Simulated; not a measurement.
# F6KAgCs2, PBE: a self-consistent calculation at fixed positions

Program: an electronic-structure code (development build), plane waves with its own PAW datasets. The cell is strained, with displaced atoms. It was generated, and needn't be a real material.

## Input

Lengths are in Å, energies in eV and positions fractional. Keys for the starting density, mixing and convergence are left out.

```yaml
crystal:
  lattice:
    - [0.100591, 4.445669, 4.616605]
    - [4.650597, -0.046122, 4.763318]
    - [4.341853, 4.283639, 0.262622]
  atoms:
    - { symbol: F, position: [0.787494, 0.216258, 0.243583] }
    - { symbol: F, position: [0.215428, 0.781255, 0.223557] }
    - { symbol: F, position: [0.23545, 0.73486, 0.818746] }
    - { symbol: F, position: [0.785187, 0.246509, 0.759689] }
    - { symbol: F, position: [0.228847, 0.254871, 0.782847] }
    - { symbol: F, position: [0.760907, 0.811226, 0.209183] }
    - { symbol: K, position: [0.460461, 0.500831, 0.523788] }
    - { symbol: Ag, position: [4.2e-05, 0.99999, 0.014826] }
    - { symbol: Cs, position: [0.274351, 0.251635, 0.212353] }
    - { symbol: Cs, position: [0.801177, 0.731126, 0.698721] }
kpoints:
  mp_grid: { grid: [4, 4, 4], shift: [0.5, 0.5, 0.0] }
magnetization:
  spin_polarized: false
scf:
  occupations: { method: fermi_dirac }
  lower_state_search: "off"
hamiltonian:
  pseudopotentials: { kind: paw }
  xc: pbe
basis:
  ecutwfc: 420
```

## Result

- Free energy: -25322.8277 eV per cell, -2532.2828 eV per atom (its zero depends on the PAW datasets)
- Energy extrapolated to zero smearing: -25322.7083 eV per cell
- Valence electrons: 88
- k-points at the start of the run: 32
- Spin: not polarised

Electrons near each atom are the smooth valence density's integral over a sphere (radii in Å: F 0.96, K 1.40, Ag 1.40, Cs 1.40). The spheres may overlap, only waves up to 11 Å⁻¹ are summed, and the values aren't ionic charges.

| Atom | Electrons |
|---|---|
| F 1 | 6.70 |
| F 2 | 6.75 |
| F 3 | 6.68 |
| F 4 | 6.67 |
| F 5 | 6.70 |
| F 6 | 6.71 |
| K 7 | 8.05 |
| Ag 8 | 18.61 |
| Cs 9 | 6.72 |
| Cs 10 | 6.73 |

Long-wave Fourier components of the smooth valence density, as the integral over the cell of the density times exp(-iG·r), in electrons:

| h k l | d, Å | Re | Im |
|---|---|---|---|
| 0 1 0 | 5.340 | 12.7 | -0.54 |
| 1 1 1 | 5.261 | 14.4 | -2.50 |
| 1 0 0 | 5.119 | 16.4 | -2.09 |
| 0 0 1 | 4.871 | 15.8 | -0.93 |
| 1 1 0 | 4.543 | 24.5 | 5.61 |
| 0 1 1 | 4.428 | 24.9 | -8.08 |
| 1 0 1 | 4.383 | 24.2 | -4.42 |
| 1 2 1 | 3.327 | 15.3 | 2.43 |
| 2 1 1 | 3.201 | 14.4 | -0.75 |
| 1 -1 0 | 3.194 | 14.1 | 3.70 |
| 0 1 -1 | 3.109 | 13.6 | 8.19 |
| 1 1 2 | 3.042 | 13.7 | 1.27 |
| 1 0 -1 | 3.035 | 12.8 | -1.81 |
| 2 2 1 | 2.806 | 7.77 | -2.02 |

This state isn't known to be the ground state.
